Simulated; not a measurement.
# Pr8Cs4, r2SCAN +U: a self-consistent calculation at fixed positions

Program: an electronic-structure code (development build), plane waves with its own PAW datasets. The cell is a known structure type with other elements put in, at an estimated volume. It was generated, and needn't be a real material.

## Input

Lengths are in Å, energies in eV and positions fractional. Keys for the starting density, mixing and convergence are left out.

```yaml
crystal:
  lattice:
    - [11.65101764, 0.0, 0.0]
    - [-2.91275491, 5.04504085, 0.0]
    - [0.0, 0.0, 7.25783586]
  atoms:
    - { symbol: Pr, position: [0.16665, 0.6667, 0.75], spin: 2.0 }
    - { symbol: Pr, position: [0.66665, 0.6667, 0.75], spin: 2.0 }
    - { symbol: Pr, position: [0.3333, 0.3333, 0.25], spin: 2.0 }
    - { symbol: Pr, position: [0.8333, 0.3333, 0.25], spin: 2.0 }
    - { symbol: Cs, position: [0.16665, 0.6667, 0.25] }
    - { symbol: Cs, position: [0.66665, 0.6667, 0.25] }
    - { symbol: Cs, position: [0.3333, 0.3333, 0.75] }
    - { symbol: Cs, position: [0.8333, 0.3333, 0.75] }
    - { symbol: Pr, position: [0.0, 0.0, 0.0], spin: 2.0 }
    - { symbol: Pr, position: [0.5, 0.0, 0.0], spin: 2.0 }
    - { symbol: Pr, position: [0.0, 0.0, 0.5], spin: 2.0 }
    - { symbol: Pr, position: [0.5, 0.0, 0.5], spin: 2.0 }
kpoints:
  mp_grid: { grid: [2, 4, 3], shift: [0.0, 0.0, 0.0] }
magnetization:
  spin_polarized: true
scf:
  occupations: { method: fermi_dirac }
hamiltonian:
  pseudopotentials: { kind: paw }
  xc: r2scan
  hubbard:
    projectors: all-electron-ortho-atomic
    sites: [{ species: Pr, l: f, u_eff: 6.35 }]
basis:
  ecutwfc: 500
```

## Result

- Free energy: -78320.6916 eV per cell, -6526.7243 eV per atom (its zero depends on the PAW datasets)
- Energy extrapolated to zero smearing: -78320.4801 eV per cell
- Valence electrons: 140
- k-points at the start of the run: 14 (the crystal's symmetry wasn't imposed)
- Spin: collinear
- Total spin moment of the cell: about 0.0 μB

Electrons near each atom are the smooth valence density's integral over a sphere (radii in Å: Pr 1.40, Cs 1.40). The spheres may overlap, only waves up to 11 Å⁻¹ are summed, and the values aren't ionic charges. The spin moments are the program's own, from other spheres that don't overlap.

| Atom | Electrons | Spin moment, μB |
|---|---|---|
| Pr 1 | 10.47 | -2.80 |
| Pr 2 | 10.48 | -2.82 |
| Pr 3 | 10.47 | 2.80 |
| Pr 4 | 10.48 | 2.81 |
| Cs 5 | 6.77 | 0.07 |
| Cs 6 | 6.77 | 0.11 |
| Cs 7 | 6.77 | -0.07 |
| Cs 8 | 6.77 | -0.11 |
| Pr 9 | 10.43 | -2.38 |
| Pr 10 | 10.43 | 2.38 |
| Pr 11 | 10.43 | -2.37 |
| Pr 12 | 10.43 | 2.38 |

Long-wave Fourier components of the smooth valence density, as its integral over the cell times exp(-iG·r), in electrons:

| h k l | d, Å | Re | Im |
|---|---|---|---|
| 1 0 1 | 5.892 | 0.00 | -0.03 |
| 1 0 -1 | 5.892 | 0.00 | 0.03 |
| 0 1 0 | 5.045 | 6.97 | 0.00 |
| 2 -1 0 | 5.045 | 6.94 | -0.01 |
| 2 0 0 | 5.045 | 6.94 | -0.01 |
| 0 1 1 | 4.143 | -11.1 | 0.00 |
| 0 1 -1 | 4.143 | 11.1 | 0.00 |
| 2 -1 1 | 4.143 | -11.1 | 0.00 |
| 2 -1 -1 | 4.143 | 11.1 | 0.01 |
| 2 0 1 | 4.143 | 11.1 | 0.01 |
| 2 0 -1 | 4.143 | -11.1 | 0.00 |
| 0 0 2 | 3.629 | -16.2 | 0.00 |
| 3 0 0 | 3.363 | 0.00 | -0.04 |
| 3 0 1 | 3.052 | 0.00 | 0.06 |

This state isn't known to be the ground state. An open f shell has many self-consistent states, and a run often ends in a higher one.
